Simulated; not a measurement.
# Si2Pr, PBE: a self-consistent calculation at fixed positions

Program: an electronic-structure code (development build), plane waves with its own PAW datasets. The cell is a known structure type with other elements put in, at an estimated volume. It was generated, and needn't be a real material.

## Input

Lengths are in Å, energies in eV and positions fractional. Keys for the starting density, mixing and convergence are left out.

```yaml
crystal:
  lattice:
    - [1.978421, 3.426722, 0.0]
    - [-1.978421, 3.426722, 0.0]
    - [0.0, 0.0, 4.258582]
  atoms:
    - { symbol: Si, position: [0.3333, 0.3334, 0.5] }
    - { symbol: Si, position: [0.6666, 0.6667, 0.5] }
    - { symbol: Pr, position: [0.0, 0.0, 0.0] }
kpoints:
  mp_grid: { grid: [5, 5, 4], shift: [0.0, 0.0, 0.5] }
magnetization:
  spin_polarized: false
scf:
  occupations: { method: gaussian, width: 0.0433 }
  lower_state_search: "off"
hamiltonian:
  pseudopotentials: { kind: paw }
  xc: pbe
basis:
  ecutwfc: 420
```

## Result

- Free energy: -8207.5794 eV per cell, -2735.8598 eV per atom (its zero depends on the PAW datasets)
- Energy extrapolated to zero smearing: -8207.5728 eV per cell
- Valence electrons: 21
- k-points at the start of the run: 18
- Spin: not polarised

Electrons near each atom are the smooth valence density's integral over a sphere (radii in Å: Si 1.40, Pr 1.40). The spheres may overlap, only waves up to 11 Å⁻¹ are summed, and the values aren't ionic charges.

| Atom | Electrons |
|---|---|
| Si 1 | 3.75 |
| Si 2 | 3.75 |
| Pr 3 | 10.49 |

Long-wave Fourier components of the smooth valence density, as the integral over the cell of the density times exp(-iG·r), in electrons:

| h k l | d, Å | Re | Im |
|---|---|---|---|
| 0 0 1 | 4.259 | 3.96 | 0.00 |
| 0 1 0 | 3.427 | 5.12 | 0.00 |
| 1 0 0 | 3.427 | 5.12 | 0.00 |
| 1 1 0 | 3.427 | 5.12 | 0.00 |
| 0 1 1 | 2.670 | 5.31 | 0.00 |
| 0 1 -1 | 2.670 | 5.31 | 0.00 |
| 1 0 1 | 2.670 | 5.31 | 0.00 |
| 1 0 -1 | 2.670 | 5.31 | 0.00 |
| 1 1 1 | 2.670 | 5.31 | 0.00 |
| 1 1 -1 | 2.670 | 5.31 | 0.00 |
| 0 0 2 | 2.129 | 3.08 | 0.00 |
| 1 -1 0 | 1.978 | 2.32 | 0.00 |
| 1 2 0 | 1.978 | 2.32 | 0.00 |
| 2 1 0 | 1.978 | 2.32 | 0.00 |

This state isn't known to be the ground state. Spin polarisation was switched off, and a magnetic state may lie much lower.
